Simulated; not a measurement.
# Cl8Ag2Au2, a composed functional: a self-consistent calculation at fixed positions

Program: an electronic-structure code (development build), plane waves with its own PAW datasets. The cell is strained, with displaced atoms. It was generated, and needn't be a real material.

## Input

Lengths are in Å, energies in eV and positions fractional. Keys for the starting density, mixing and convergence are left out.

```yaml
crystal:
  lattice:
    - [-0.010336, 4.115468, -0.000517]
    - [3.080634, -2.066175, 5.517007]
    - [10.03662, 2.032849, -5.454401]
  atoms:
    - { symbol: Cl, position: [0.342418, 0.136619, 0.152654] }
    - { symbol: Cl, position: [0.826703, 0.371711, 0.368611] }
    - { symbol: Cl, position: [0.710205, 0.853154, 0.854314] }
    - { symbol: Cl, position: [0.193085, 0.659199, 0.647897] }
    - { symbol: Cl, position: [0.193674, 0.311917, 0.922307] }
    - { symbol: Cl, position: [0.337186, 0.195908, 0.604403] }
    - { symbol: Cl, position: [0.770739, 0.682484, 0.079329] }
    - { symbol: Cl, position: [0.683446, 0.812269, 0.407074] }
    - { symbol: Ag, position: [0.75796, 0.257508, 0.759194] }
    - { symbol: Ag, position: [0.275931, 0.786314, 0.256958] }
    - { symbol: Au, position: [0.004305, 0.000967, 0.003462] }
    - { symbol: Au, position: [0.4905, 0.490482, 0.490677] }
kpoints:
  mp_grid: { grid: [5, 3, 2], shift: [0.5, 0.0, 0.0] }
magnetization:
  spin_polarized: false
scf:
  occupations: { method: fermi_dirac }
  lower_state_search: "off"
hamiltonian:
  pseudopotentials: { kind: paw }
  xc:
    exchange: { pbe: { weight: 1.0, kappa: 0.885, mu: 0.2279 } }
    correlation: pbe
total_charge: 1
basis:
  ecutwfc: 420
```

## Result

- Free energy: -50191.8864 eV per cell, -4182.6572 eV per atom (its zero depends on the PAW datasets)
- Energy extrapolated to zero smearing: -50191.7649 eV per cell
- Valence electrons: 131
- k-points at the start of the run: 16
- Spin: not polarised

Electrons near each atom are the smooth valence density's integral over a sphere (radii in Å: Cl 1.28, Ag 1.40, Au 1.40). The spheres may overlap, only waves up to 11 Å⁻¹ are summed, and the values aren't ionic charges.

| Atom | Electrons |
|---|---|
| Cl 1 | 6.15 |
| Cl 2 | 6.35 |
| Cl 3 | 6.16 |
| Cl 4 | 6.09 |
| Cl 5 | 6.29 |
| Cl 6 | 6.20 |
| Cl 7 | 6.25 |
| Cl 8 | 6.24 |
| Ag 9 | 17.72 |
| Ag 10 | 17.77 |
| Au 11 | 18.15 |
| Au 12 | 18.15 |

Long-wave Fourier components of the smooth valence density, as its integral over the cell times exp(-iG·r), in electrons:

| h k l | d, Å | Re | Im |
|---|---|---|---|
| 0 0 1 | 11.427 | 0.56 | -0.86 |
| 0 1 0 | 6.316 | 2.77 | -0.70 |
| 0 0 2 | 5.713 | 3.77 | 4.52 |
| 0 1 1 | 5.553 | 63.1 | -4.58 |
| 0 1 -1 | 5.502 | 3.77 | 2.94 |
| 0 1 2 | 4.260 | -4.72 | -3.57 |
| 0 1 -2 | 4.214 | -4.06 | 2.02 |
| 1 -1 0 | 3.865 | 6.89 | -1.91 |
| 1 -1 1 | 3.855 | 1.57 | -0.10 |
| 1 0 0 | 3.854 | -3.52 | -0.11 |
| 1 0 1 | 3.853 | 8.09 | 6.54 |
| 0 0 3 | 3.809 | 2.22 | -4.11 |
| 1 -1 -1 | 3.493 | 15.7 | 0.84 |
| 1 0 -1 | 3.479 | 46.4 | -2.34 |

This state isn't known to be the ground state.
